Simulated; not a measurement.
# Pb6Y2, a composed functional: a self-consistent calculation at fixed positions

Program: an electronic-structure code (development build), plane waves with its own PAW datasets. The cell is a known structure type with other elements put in, at an estimated volume, with no exact symmetry. It was generated, and needn't be a real material.

## Input

Lengths are in Å, energies in eV and positions fractional. Keys for the starting density, mixing and convergence are left out.

```yaml
crystal:
  lattice:
    - [4.8419972, -0.02901719, -4.75129641]
    - [-0.0301401, 4.77448041, -0.00112292]
    - [4.92616111, -0.03126302, 4.83545932]
  atoms:
    - { symbol: Pb, position: [0.255111, 0.447106, 0.693362] }
    - { symbol: Pb, position: [0.765595, 0.50975, 0.194834] }
    - { symbol: Pb, position: [0.983252, 0.005534, 0.475562] }
    - { symbol: Pb, position: [0.541593, 0.93754, 0.040165] }
    - { symbol: Pb, position: [0.205169, 0.530156, 0.234826] }
    - { symbol: Pb, position: [0.728684, 0.563606, 0.723861] }
    - { symbol: "Y", position: [0.995006, 0.068893, 0.038947] }
    - { symbol: "Y", position: [0.503094, 0.020415, 0.48639] }
kpoints:
  mp_grid: { grid: [3, 4, 3], shift: [0.0, 0.5, 0.0] }
magnetization:
  spin_polarized: false
scf:
  occupations: { method: fermi_dirac }
  lower_state_search: "off"
hamiltonian:
  pseudopotentials: { kind: paw }
  xc: { exchange: { rpw86: 0.68, rpbe: 0.32 }, correlation: pbe }
basis:
  ecutwfc: 420
```

## Result

- Free energy: -79563.7460 eV per cell, -9945.4683 eV per atom (its zero depends on the PAW datasets)
- Energy extrapolated to zero smearing: -79563.6636 eV per cell
- Valence electrons: 106
- k-points at the start of the run: 18
- Spin: not polarised

Electrons near each atom are the smooth valence density's integral over a sphere (radii in Å: Pb 1.40, Y 1.40). The spheres may overlap, only waves up to 11 Å⁻¹ are summed, and the values aren't ionic charges.

| Atom | Electrons |
|---|---|
| Pb 1 | 12.10 |
| Pb 2 | 12.26 |
| Pb 3 | 12.14 |
| Pb 4 | 12.18 |
| Pb 5 | 12.16 |
| Pb 6 | 12.09 |
| Y 7 | 8.99 |
| Y 8 | 8.88 |

Long-wave Fourier components of the smooth valence density, as its integral over the cell times exp(-iG·r), in electrons:

| h k l | d, Å | Re | Im |
|---|---|---|---|
| 0 0 1 | 6.901 | -1.41 | -8.08 |
| 1 0 0 | 6.782 | 2.90 | 5.18 |
| 1 0 1 | 4.883 | -3.80 | 0.30 |
| 1 0 -1 | 4.793 | -4.40 | 12.2 |
| 0 1 0 | 4.774 | -5.65 | 2.69 |
| 0 1 -1 | 3.943 | -2.81 | 7.32 |
| 1 -1 0 | 3.920 | 4.69 | 9.08 |
| 0 1 1 | 3.910 | 0.46 | -1.87 |
| 1 1 0 | 3.889 | -7.98 | -2.22 |
| 0 0 2 | 3.451 | -2.75 | -18.9 |
| 1 -1 1 | 3.435 | -4.67 | 14.2 |
| 1 1 1 | 3.393 | -4.35 | -10.8 |
| 2 0 0 | 3.391 | -4.65 | -6.79 |
| 1 1 -1 | 3.383 | -4.89 | -5.70 |

This state isn't known to be the ground state.
